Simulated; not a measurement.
# Li2N8P2Ti2, PBE: a self-consistent calculation at fixed positions

Program: an electronic-structure code (development build), plane waves with its own PAW datasets. The cell is a known structure type with other elements put in, at an estimated volume. It was generated, and needn't be a real material.

## Input

Lengths are in Å, energies in eV and positions fractional. Keys for the starting density, mixing and convergence are left out.

```yaml
crystal:
  lattice:
    - [2.78938473, 4.23103571, 0.0]
    - [2.78938473, -4.23103571, 0.0]
    - [0.0, 0.0, -6.37643595]
  atoms:
    - { symbol: Li, position: [0.675, 0.325, 0.75] }
    - { symbol: Li, position: [0.325, 0.675, 0.25] }
    - { symbol: "N", position: [0.246, 0.754, 0.956] }
    - { symbol: "N", position: [0.754, 0.246, 0.456] }
    - { symbol: "N", position: [0.754, 0.246, 0.044] }
    - { symbol: "N", position: [0.246, 0.754, 0.544] }
    - { symbol: P, position: [0.3504, 0.6496, 0.75] }
    - { symbol: P, position: [0.6496, 0.3504, 0.25] }
    - { symbol: "N", position: [0.693, 0.761, 0.75] }
    - { symbol: "N", position: [0.307, 0.239, 0.25] }
    - { symbol: "N", position: [0.761, 0.693, 0.25] }
    - { symbol: "N", position: [0.239, 0.307, 0.75] }
    - { symbol: Ti, position: [0.0, 0.0, 0.0], spin: 1.0 }
    - { symbol: Ti, position: [0.0, 0.0, 0.5], spin: 1.0 }
kpoints:
  mp_grid: { grid: [4, 4, 3], shift: [0.0, 0.0, 0.0] }
magnetization:
  spin_polarized: true
scf:
  occupations: { method: fermi_dirac }
hamiltonian:
  pseudopotentials: { kind: paw }
  xc: pbe
basis:
  ecutwfc: 420
```

## Result

- Free energy: -9996.1626 eV per cell, -714.0116 eV per atom (its zero depends on the PAW datasets)
- Energy extrapolated to zero smearing: -9996.0443 eV per cell
- Valence electrons: 80
- k-points at the start of the run: 14
- Spin: collinear
- Total spin moment of the cell: about -2.8 μB

Electrons near each atom are the smooth valence density's integral over a sphere (radii in Å: Li 1.40, N 1.02, P 1.39, Ti 1.40). The spheres may overlap, only waves up to 11 Å⁻¹ are summed, and the values aren't ionic charges. The spin moments are the program's own, from other spheres that don't overlap.

| Atom | Electrons | Spin moment, μB |
|---|---|---|
| Li 1 | 3.30 | -0.01 |
| Li 2 | 3.30 | -0.01 |
| N 3 | 5.00 | -0.30 |
| N 4 | 5.00 | -0.30 |
| N 5 | 5.00 | -0.30 |
| N 6 | 5.00 | -0.30 |
| P 7 | 8.37 | 0.00 |
| P 8 | 8.37 | 0.00 |
| N 9 | 5.03 | -0.13 |
| N 10 | 5.03 | -0.13 |
| N 11 | 5.03 | -0.13 |
| N 12 | 5.03 | -0.13 |
| Ti 13 | 10.94 | 0.02 |
| Ti 14 | 10.94 | 0.02 |

Long-wave Fourier components of the smooth valence density, as its integral over the cell times exp(-iG·r), in electrons:

| h k l | d, Å | Re | Im |
|---|---|---|---|
| 0 1 0 | 4.658 | 10.8 | 0.00 |
| 1 0 0 | 4.658 | 10.8 | 0.00 |
| 1 -1 0 | 4.231 | 12.0 | 0.00 |
| 0 1 1 | 3.761 | -4.90 | 0.00 |
| 0 1 -1 | 3.761 | 4.90 | 0.00 |
| 1 0 1 | 3.761 | 4.90 | 0.00 |
| 1 0 -1 | 3.761 | -4.90 | 0.00 |
| 1 -1 1 | 3.526 | -6.94 | 0.00 |
| 1 -1 -1 | 3.526 | 6.94 | 0.00 |
| 0 0 2 | 3.188 | 5.38 | 0.00 |
| 1 1 0 | 2.789 | 20.4 | 0.00 |
| 0 1 2 | 2.631 | 17.8 | 0.00 |
| 0 1 -2 | 2.631 | 17.8 | 0.00 |
| 1 0 2 | 2.631 | 17.8 | 0.00 |

This state isn't known to be the ground state.
